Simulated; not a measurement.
# Br6Cs2Se, LDA with spin-orbit coupling: a self-consistent calculation at fixed positions

Program: an electronic-structure code (development build), plane waves with its own PAW datasets. The cell is a known structure type with other elements put in, at an estimated volume. It was generated, and needn't be a real material.

## Input

Lengths are in Å, energies in eV and positions fractional. Keys for the starting density, mixing and convergence are left out.

```yaml
crystal:
  lattice:
    - [0.0, 5.43803, 5.43803]
    - [5.43803, 0.0, 5.43803]
    - [5.43803, 5.43803, 0.0]
  atoms:
    - { symbol: Br, position: [0.75, 0.25, 0.25] }
    - { symbol: Br, position: [0.25, 0.75, 0.25] }
    - { symbol: Br, position: [0.25, 0.75, 0.75] }
    - { symbol: Br, position: [0.75, 0.25, 0.75] }
    - { symbol: Br, position: [0.25, 0.25, 0.75] }
    - { symbol: Br, position: [0.75, 0.75, 0.25] }
    - { symbol: Cs, position: [0.25, 0.25, 0.25] }
    - { symbol: Cs, position: [0.75, 0.75, 0.75] }
    - { symbol: Se, position: [0.0, 0.0, 0.0] }
kpoints:
  mp_grid: { grid: [3, 3, 3], shift: [0.0, 0.0, 0.0] }
magnetization:
  noncollinear: true
  spin_orbit: true
scf:
  occupations: { method: fermi_dirac, width: 0.0393 }
hamiltonian:
  pseudopotentials: { kind: paw_fr }
  xc: lda
basis:
  ecutwfc: 420
```

## Result

- Free energy: -32574.8954 eV per cell, -3619.4328 eV per atom (its zero depends on the PAW datasets)
- Energy extrapolated to zero smearing: -32574.8954 eV per cell
- Valence electrons: 76
- k-points at the start of the run: 4
- Spin: spinor wavefunctions, with every site's spin moment under 0.01 μB

Electrons near each atom are the smooth valence density's integral over a sphere (radii in Å: Br 1.40, Cs 1.40, Se 1.40). The spheres may overlap, only waves up to 11 Å⁻¹ are summed, and the values aren't ionic charges.

| Atom | Electrons |
|---|---|
| Br 1 | 5.95 |
| Br 2 | 5.95 |
| Br 3 | 5.95 |
| Br 4 | 5.95 |
| Br 5 | 5.95 |
| Br 6 | 5.95 |
| Cs 7 | 6.66 |
| Cs 8 | 6.66 |
| Se 9 | 14.51 |

Long-wave Fourier components of the smooth valence density, as its integral over the cell times exp(-iG·r), in electrons:

| h k l | d, Å | Re | Im |
|---|---|---|---|
| 0 0 1 | 6.279 | 14.2 | 0.00 |
| 0 1 0 | 6.279 | 14.2 | 0.00 |
| 1 0 0 | 6.279 | 14.2 | 0.00 |
| 1 1 1 | 6.279 | 14.2 | 0.00 |
| 0 1 1 | 5.438 | 12.1 | 0.00 |
| 1 0 1 | 5.438 | 12.1 | 0.00 |
| 1 1 0 | 5.438 | 12.1 | 0.00 |
| 0 1 -1 | 3.845 | 12.7 | 0.00 |
| 1 0 -1 | 3.845 | 12.7 | 0.00 |
| 1 1 2 | 3.845 | 12.7 | 0.00 |
| 1 2 1 | 3.845 | 12.7 | 0.00 |
| 1 -1 0 | 3.845 | 12.7 | 0.00 |
| 2 1 1 | 3.845 | 12.7 | 0.00 |
| 0 1 2 | 3.279 | 11.2 | 0.00 |

This state isn't known to be the ground state.
